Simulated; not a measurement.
# O3CoNd, PBE +U: a self-consistent calculation at fixed positions

Program: an electronic-structure code (development build), plane waves with its own PAW datasets. The cell is strained, with displaced atoms. It was generated, and needn't be a real material.

## Input

Lengths are in Å, energies in eV and positions fractional. Keys for the starting density, mixing and convergence are left out.

```yaml
crystal:
  lattice:
    - [3.829984, -0.108806, 0.021419]
    - [-0.108806, 3.820221, 0.071845]
    - [0.021419, 0.071845, 3.939552]
  atoms:
    - { symbol: O, position: [0.539666, 0.490813, 0.989912] }
    - { symbol: O, position: [0.987, 0.519627, 0.499817] }
    - { symbol: O, position: [0.504062, 0.966985, 0.502764] }
    - { symbol: Co, position: [0.547973, 0.492332, 0.49198] }
    - { symbol: Nd, position: [0.990848, 0.02729, 0.993617] }
kpoints:
  mp_grid: { grid: [5, 5, 5], shift: [0.5, 0.0, 0.5] }
magnetization:
  spin_polarized: true
scf:
  occupations: { method: fermi_dirac }
hamiltonian:
  pseudopotentials: { kind: paw }
  xc: pbe
  hubbard:
    projectors: all-electron-ortho-atomic
    sites:
      - { species: Co, l: d, u_eff: 5.23 }
      - { species: Nd, l: f, u_eff: 2.12 }
basis:
  ecutwfc: 420
```

## Result

- Free energy: -14158.7784 eV per cell, -2831.7557 eV per atom (its zero depends on the PAW datasets)
- Energy extrapolated to zero smearing: -14158.7673 eV per cell
- Valence electrons: 49
- k-points at the start of the run: 63
- Spin: collinear
- Total spin moment of the cell: about 5.0 μB

Electrons near each atom are the smooth valence density's integral over a sphere (radii in Å: O 0.95, Co 1.39, Nd 1.40). The spheres may overlap, only waves up to 11 Å⁻¹ are summed, and the values aren't ionic charges. The spin moments are the program's own, from other spheres that don't overlap.

| Atom | Electrons | Spin moment, μB |
|---|---|---|
| O 1 | 5.68 | -0.11 |
| O 2 | 5.77 | -0.05 |
| O 3 | 5.70 | -0.07 |
| Co 4 | 18.02 | 1.84 |
| Nd 5 | 11.34 | 2.96 |

Long-wave Fourier components of the smooth valence density, as the integral over the cell of the density times exp(-iG·r), in electrons:

| h k l | d, Å | Re | Im |
|---|---|---|---|
| 0 0 1 | 3.937 | -10.4 | 0.06 |
| 1 0 0 | 3.825 | -9.73 | 6.39 |
| 0 1 0 | 3.814 | -10.6 | -0.72 |
| 0 1 1 | 2.792 | 13.6 | -1.46 |
| 1 -1 0 | 2.781 | 12.7 | -3.94 |
| 1 0 1 | 2.761 | 13.2 | -2.13 |
| 1 0 -1 | 2.726 | 12.8 | -3.04 |
| 0 1 -1 | 2.689 | 13.0 | -2.64 |
| 1 1 0 | 2.627 | 12.5 | -4.87 |
| 1 -1 -1 | 2.291 | 4.82 | 3.62 |
| 1 -1 1 | 2.252 | 4.28 | 3.21 |
| 1 1 1 | 2.221 | 4.13 | 1.78 |
| 1 1 -1 | 2.151 | 3.87 | 2.15 |
| 0 0 2 | 1.969 | 21.1 | 1.46 |

This state isn't known to be the ground state. An open f shell has many self-consistent states, and a run often ends in a higher one.
